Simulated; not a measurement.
# Ag8, r2SCAN: a self-consistent calculation at fixed positions

Program: an electronic-structure code (development build), plane waves with its own PAW datasets. The cell is strained, with displaced atoms. It was generated, and needn't be a real material.

## Input

Lengths are in Å, energies in eV and positions fractional. Keys for the starting density, mixing and convergence are left out.

```yaml
crystal:
  lattice:
    - [-0.011406, 4.081592, 4.139291]
    - [4.123627, -0.009542, 4.137426]
    - [4.144761, 0.007863, -4.15856]
  atoms:
    - { symbol: Ag, position: [0.025535, 0.037942, 0.021701] }
    - { symbol: Ag, position: [0.012178, 0.493794, 0.005864] }
    - { symbol: Ag, position: [0.529185, 0.975912, 0.020008] }
    - { symbol: Ag, position: [0.999359, 0.025492, 0.495719] }
    - { symbol: Ag, position: [0.513312, 0.486948, 0.961358] }
    - { symbol: Ag, position: [0.988035, 0.507633, 0.506982] }
    - { symbol: Ag, position: [0.526404, 0.963536, 0.49905] }
    - { symbol: Ag, position: [0.507418, 0.510912, 0.510482] }
kpoints:
  mp_grid: { grid: [5, 4, 4], shift: [0.0, 0.0, 0.0] }
magnetization:
  spin_polarized: false
scf:
  occupations: { method: fermi_dirac, width: 0.0236 }
  lower_state_search: "off"
hamiltonian:
  pseudopotentials: { kind: paw }
  xc: r2scan
basis:
  ecutwfc: 500
```

## Result

- Free energy: -60830.7152 eV per cell, -7603.8394 eV per atom (its zero depends on the PAW datasets)
- Energy extrapolated to zero smearing: -60830.7125 eV per cell
- Valence electrons: 152
- k-points at the start of the run: 42
- Spin: not polarised

Electrons near each atom are the smooth valence density's integral over a sphere (radii in Å: Ag 1.40). The spheres may overlap, only waves up to 11 Å⁻¹ are summed, and the values aren't ionic charges.

| Atom | Electrons |
|---|---|
| Ag 1 | 18.18 |
| Ag 2 | 18.14 |
| Ag 3 | 18.11 |
| Ag 4 | 18.10 |
| Ag 5 | 18.15 |
| Ag 6 | 18.14 |
| Ag 7 | 18.16 |
| Ag 8 | 18.15 |

Long-wave Fourier components of the smooth valence density, as its integral over the cell times exp(-iG·r), in electrons:

| h k l | d, Å | Re | Im |
|---|---|---|---|
| 0 0 1 | 4.776 | -0.70 | 0.30 |
| 1 0 -1 | 4.764 | 0.73 | 1.07 |
| 0 1 0 | 4.761 | -1.13 | -0.35 |
| 1 1 0 | 4.747 | -1.50 | -10.9 |
| 1 1 -1 | 4.148 | -0.70 | -3.57 |
| 0 1 1 | 4.134 | 0.09 | -15.0 |
| 1 0 0 | 4.090 | 0.25 | 4.85 |
| 1 0 -2 | 2.936 | 1.98 | 9.78 |
| 1 2 0 | 2.921 | -2.20 | -15.3 |
| 0 1 -1 | 2.919 | 0.18 | 2.65 |
| 1 -1 -1 | 2.908 | -2.00 | -4.29 |
| 1 1 1 | 2.907 | -1.63 | 3.98 |
| 2 1 -1 | 2.906 | -0.36 | 2.92 |
| 1 1 -2 | 2.504 | -1.24 | -13.1 |

This state isn't known to be the ground state.
